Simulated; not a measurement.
# Si2Ir2Tb, a composed functional: a self-consistent calculation at fixed positions

Program: an electronic-structure code (development build), plane waves with its own PAW datasets. The cell is a known structure type with other elements put in, at an estimated volume. It was generated, and needn't be a real material.

## Input

Lengths are in Å, energies in eV and positions fractional. Keys for the starting density, mixing and convergence are left out.

```yaml
crystal:
  lattice:
    - [0.0, 4.06366164, 0.0]
    - [4.06366164, 0.0, 0.0]
    - [2.03183082, 2.03183082, -4.8795106]
  atoms:
    - { symbol: Si, position: [0.375, 0.375, 0.25] }
    - { symbol: Si, position: [0.625, 0.625, 0.75] }
    - { symbol: Ir, position: [0.75, 0.25, 0.5] }
    - { symbol: Ir, position: [0.25, 0.75, 0.5] }
    - { symbol: Tb, position: [0.0, 0.0, 0.0] }
kpoints:
  mp_grid: { grid: [5, 5, 4], shift: [0.5, 0.5, 0.5] }
magnetization:
  spin_polarized: false
scf:
  occupations: { method: fermi_dirac, width: 0.0263 }
  lower_state_search: "off"
hamiltonian:
  pseudopotentials: { kind: paw }
  xc:
    exchange: { pbe: { weight: 1.0, kappa: 1.085, mu: 0.166 } }
    correlation: { pbe: { weight: 1.0, beta: 0.0612 } }
basis:
  ecutwfc: 420
```

## Result

- Free energy: -34860.9807 eV per cell, -6972.1961 eV per atom (its zero depends on the PAW datasets)
- Energy extrapolated to zero smearing: -34860.9069 eV per cell
- Valence electrons: 61
- k-points at the start of the run: 30
- Spin: not polarised

Electrons near each atom are the smooth valence density's integral over a sphere (radii in Å: Si 1.40, Ir 1.40, Tb 1.40). The spheres may overlap, only waves up to 11 Å⁻¹ are summed, and the values aren't ionic charges.

| Atom | Electrons |
|---|---|
| Si 1 | 4.17 |
| Si 2 | 4.17 |
| Ir 3 | 16.35 |
| Ir 4 | 16.35 |
| Tb 5 | 16.92 |

Long-wave Fourier components of the smooth valence density, as its integral over the cell times exp(-iG·r), in electrons:

| h k l | d, Å | Re | Im |
|---|---|---|---|
| 0 0 1 | 4.880 | -12.1 | 0.00 |
| 0 1 0 | 3.751 | 11.0 | 0.00 |
| 0 1 1 | 3.751 | 11.0 | 0.00 |
| 1 0 0 | 3.751 | 11.0 | 0.00 |
| 1 0 1 | 3.751 | 11.0 | 0.00 |
| 1 1 1 | 2.873 | -5.97 | 0.00 |
| 1 -1 0 | 2.873 | -5.97 | 0.00 |
| 0 1 2 | 2.539 | 10.9 | 0.00 |
| 0 1 -1 | 2.539 | 10.9 | 0.00 |
| 1 0 2 | 2.539 | 10.9 | 0.00 |
| 1 0 -1 | 2.539 | 10.9 | 0.00 |
| 1 1 0 | 2.476 | 25.7 | 0.00 |
| 1 1 2 | 2.476 | 25.7 | 0.00 |
| 1 -1 1 | 2.476 | 25.7 | 0.00 |

This state isn't known to be the ground state.
